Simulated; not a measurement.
# CuPdAs2Mg2, PBE with spin-orbit coupling: a self-consistent calculation at fixed positions

Program: an electronic-structure code (development build), plane waves with its own PAW datasets. The cell is a crystal's, with a point defect. It was generated, and needn't be a real material.

## Input

Lengths are in Å, energies in eV and positions fractional. Keys for the starting density, mixing and convergence are left out.

```yaml
crystal:
  lattice:
    - [3.923699, 0.052689, 0.023466]
    - [0.052689, 4.077629, 0.040807]
    - [0.036956, 0.064265, 6.254347]
  atoms:
    - { symbol: Cu, position: [0.010854, 0.998954, 0.995086] }
    - { symbol: Pd, position: [0.502865, 0.509562, 0.997854] }
    - { symbol: As, position: [0.500882, 0.003972, 0.6528] }
    - { symbol: As, position: [0.007552, 0.507904, 0.334662] }
    - { symbol: Mg, position: [0.496807, 0.007521, 0.24742] }
    - { symbol: Mg, position: [0.995379, 0.50337, 0.749377] }
kpoints:
  mp_grid: { grid: [5, 5, 3], shift: [0.0, 0.5, 0.5] }
magnetization:
  noncollinear: true
  spin_orbit: true
scf:
  occupations: { method: cold, width: 0.0392 }
hamiltonian:
  pseudopotentials: { kind: paw_fr }
  xc: pbe
basis:
  ecutwfc: 420
```

## Result

- Free energy: -27161.6339 eV per cell, -4526.9390 eV per atom (its zero depends on the PAW datasets)
- Energy extrapolated to zero smearing: -27161.6338 eV per cell
- Valence electrons: 87
- k-points at the start of the run: 38
- Spin: spinor wavefunctions, with every site's spin moment under 0.01 μB

Electrons near each atom are the smooth valence density's integral over a sphere (radii in Å: Cu 1.40, Pd 1.40, As 1.40, Mg 1.40). The spheres may overlap, only waves up to 11 Å⁻¹ are summed, and the values aren't ionic charges.

| Atom | Electrons |
|---|---|
| Cu 1 | 18.53 |
| Pd 2 | 17.38 |
| As 3 | 13.92 |
| As 4 | 13.95 |
| Mg 5 | 9.30 |
| Mg 6 | 9.31 |

Long-wave Fourier components of the smooth valence density, as its integral over the cell times exp(-iG·r), in electrons:

| h k l | d, Å | Re | Im |
|---|---|---|---|
| 0 0 1 | 6.253 | 19.4 | 0.20 |
| 0 1 0 | 4.076 | 2.22 | 1.03 |
| 1 0 0 | 3.922 | 2.21 | -1.27 |
| 0 1 1 | 3.446 | 2.13 | 4.35 |
| 0 1 -1 | 3.384 | 1.86 | -2.79 |
| 1 0 1 | 3.340 | 2.31 | -3.47 |
| 1 0 -1 | 3.306 | 3.99 | 2.25 |
| 0 0 2 | 3.127 | 3.87 | 0.28 |
| 1 1 0 | 2.864 | -7.82 | -0.39 |
| 1 -1 0 | 2.790 | -7.73 | -1.61 |
| 1 1 1 | 2.626 | 34.4 | -1.34 |
| 1 1 -1 | 2.582 | 32.4 | -3.12 |
| 1 -1 -1 | 2.553 | 32.9 | -1.40 |
| 1 -1 1 | 2.543 | 32.9 | 0.44 |

This state isn't known to be the ground state.
